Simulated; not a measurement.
# Er2O2Br2, a composed functional: a self-consistent calculation at fixed positions

Program: an electronic-structure code (development build), plane waves with its own PAW datasets. The cell is a known structure type with other elements put in, at an estimated volume. It was generated, and needn't be a real material.

## Input

Lengths are in Å, energies in eV and positions fractional. Keys for the starting density, mixing and convergence are left out.

```yaml
crystal:
  lattice:
    - [4.092435, 0.0, 0.0]
    - [0.0, 4.092435, 0.0]
    - [0.0, 0.0, 6.928171]
  atoms:
    - { symbol: Er, position: [0.0, 0.5, 0.18], spin: 3.0 }
    - { symbol: Er, position: [0.5, 0.0, 0.82], spin: -3.0 }
    - { symbol: O, position: [0.0, 0.0, 0.0], spin: 0.0 }
    - { symbol: O, position: [0.5, 0.5, 0.0], spin: 0.0 }
    - { symbol: Br, position: [0.0, 0.5, 0.64], spin: 0.0 }
    - { symbol: Br, position: [0.5, 0.0, 0.36], spin: 0.0 }
kpoints:
  mp_grid: { grid: [5, 5, 3], shift: [0, 0, 0] }
magnetization:
  spin_polarized: true
scf:
  occupations: { method: fermi_dirac }
hamiltonian:
  pseudopotentials: { kind: paw }
  xc:
    exchange: pbe
    correlation: pbe
    exx: { coeff: 0.274, omega: 0.245 }
basis:
  ecutwfc: 420
```

## Result

- Free energy: -30891.2657 eV per cell, -5148.5443 eV per atom (its zero depends on the PAW datasets)
- Energy extrapolated to zero smearing: -30891.2657 eV per cell
- Valence electrons: 70
- k-points at the start of the run: 12
- Spin: collinear
- Total spin moment of the cell: about 0.0 μB

Electrons near each atom are the smooth valence density's integral over a sphere (radii in Å: Er 1.40, O 0.95, Br 1.40). The spheres may overlap, only waves up to 11 Å⁻¹ are summed, and the values aren't ionic charges. The spin moments are the program's own, from other spheres that don't overlap.

| Atom | Electrons | Spin moment, μB |
|---|---|---|
| Er 1 | 19.61 | 2.98 |
| Er 2 | 19.61 | -2.98 |
| O 3 | 5.69 | 0.00 |
| O 4 | 5.69 | 0.00 |
| Br 5 | 6.17 | 0.00 |
| Br 6 | 6.17 | 0.00 |

Long-wave Fourier components of the smooth valence density, as its integral over the cell times exp(-iG·r), in electrons:

| h k l | d, Å | Re | Im |
|---|---|---|---|
| 0 0 1 | 6.928 | 20.9 | 0.00 |
| 0 1 1 | 3.524 | 0.00 | 22.7 |
| 0 1 -1 | 3.524 | 0.00 | -22.7 |
| 1 0 1 | 3.524 | 0.01 | -22.7 |
| 1 0 -1 | 3.524 | -0.01 | 22.7 |
| 0 0 2 | 3.464 | -11.1 | 0.00 |
| 1 1 0 | 2.894 | -24.3 | -0.01 |
| 1 -1 0 | 2.894 | -24.3 | -0.01 |
| 1 1 1 | 2.670 | 0.09 | 0.00 |
| 1 1 -1 | 2.670 | 0.10 | 0.00 |
| 1 -1 1 | 2.670 | 0.10 | 0.00 |
| 1 -1 -1 | 2.670 | 0.09 | 0.00 |
| 0 1 2 | 2.644 | 0.00 | 24.6 |
| 0 1 -2 | 2.644 | 0.00 | -24.6 |

This state isn't known to be the ground state. An open f shell has many self-consistent states, and a run often ends in a higher one.
